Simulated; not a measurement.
# DyCl2, PBE: a self-consistent calculation at fixed positions

Program: an electronic-structure code (development build), plane waves with its own PAW datasets. The cell is a known structure type with other elements put in, at an estimated volume. It was generated, and needn't be a real material.

## Input

Lengths are in Å, energies in eV and positions fractional. Keys for the starting density, mixing and convergence are left out.

```yaml
crystal:
  lattice:
    - [0.0, 3.31413897, 3.31413897]
    - [3.31413897, 0.0, 3.31413897]
    - [3.31413897, 3.31413897, 0.0]
  atoms:
    - { symbol: Dy, position: [0.0, 0.0, 0.0], spin: 4.0 }
    - { symbol: Cl, position: [0.25, 0.25, 0.25] }
    - { symbol: Cl, position: [0.75, 0.75, 0.75] }
kpoints:
  mp_grid: { grid: [5, 5, 5], shift: [0.0, 0.0, 0.0] }
magnetization:
  spin_polarized: true
scf:
  occupations: { method: fermi_dirac }
hamiltonian:
  pseudopotentials: { kind: paw }
  xc: pbe
basis:
  ecutwfc: 420
```

## Result

- Free energy: -12770.7679 eV per cell, -4256.9226 eV per atom (its zero depends on the PAW datasets)
- Energy extrapolated to zero smearing: -12770.7283 eV per cell
- Valence electrons: 34
- k-points at the start of the run: 63 (the crystal's symmetry wasn't imposed)
- Spin: collinear
- Total spin moment of the cell: about 4.2 μB

Electrons near each atom are the smooth valence density's integral over a sphere (radii in Å: Dy 1.40, Cl 1.28). The spheres may overlap, only waves up to 11 Å⁻¹ are summed, and the values aren't ionic charges. The spin moments are the program's own, from other spheres that don't overlap.

| Atom | Electrons | Spin moment, μB |
|---|---|---|
| Dy 1 | 17.87 | 4.17 |
| Cl 2 | 6.30 | -0.01 |
| Cl 3 | 6.30 | -0.01 |

Long-wave Fourier components of the smooth valence density, as the integral over the cell of the density times exp(-iG·r), in electrons:

| h k l | d, Å | Re | Im |
|---|---|---|---|
| 0 0 1 | 3.827 | 14.7 | 0.00 |
| 0 1 0 | 3.827 | 14.7 | 0.00 |
| 1 0 0 | 3.827 | 14.7 | 0.00 |
| 1 1 1 | 3.827 | 14.7 | 0.00 |
| 0 1 1 | 3.314 | 5.53 | 0.00 |
| 1 0 1 | 3.314 | 5.53 | 0.00 |
| 1 1 0 | 3.314 | 5.53 | 0.00 |
| 0 1 -1 | 2.344 | 14.9 | 0.00 |
| 1 0 -1 | 2.344 | 14.9 | 0.00 |
| 1 1 2 | 2.344 | 14.9 | 0.00 |
| 1 2 1 | 2.344 | 14.9 | 0.00 |
| 1 -1 0 | 2.344 | 14.9 | 0.00 |
| 2 1 1 | 2.344 | 14.9 | 0.00 |
| 0 1 2 | 1.998 | 8.76 | 0.00 |

This state isn't known to be the ground state. An open f shell has many self-consistent states, and a run often ends in a higher one.
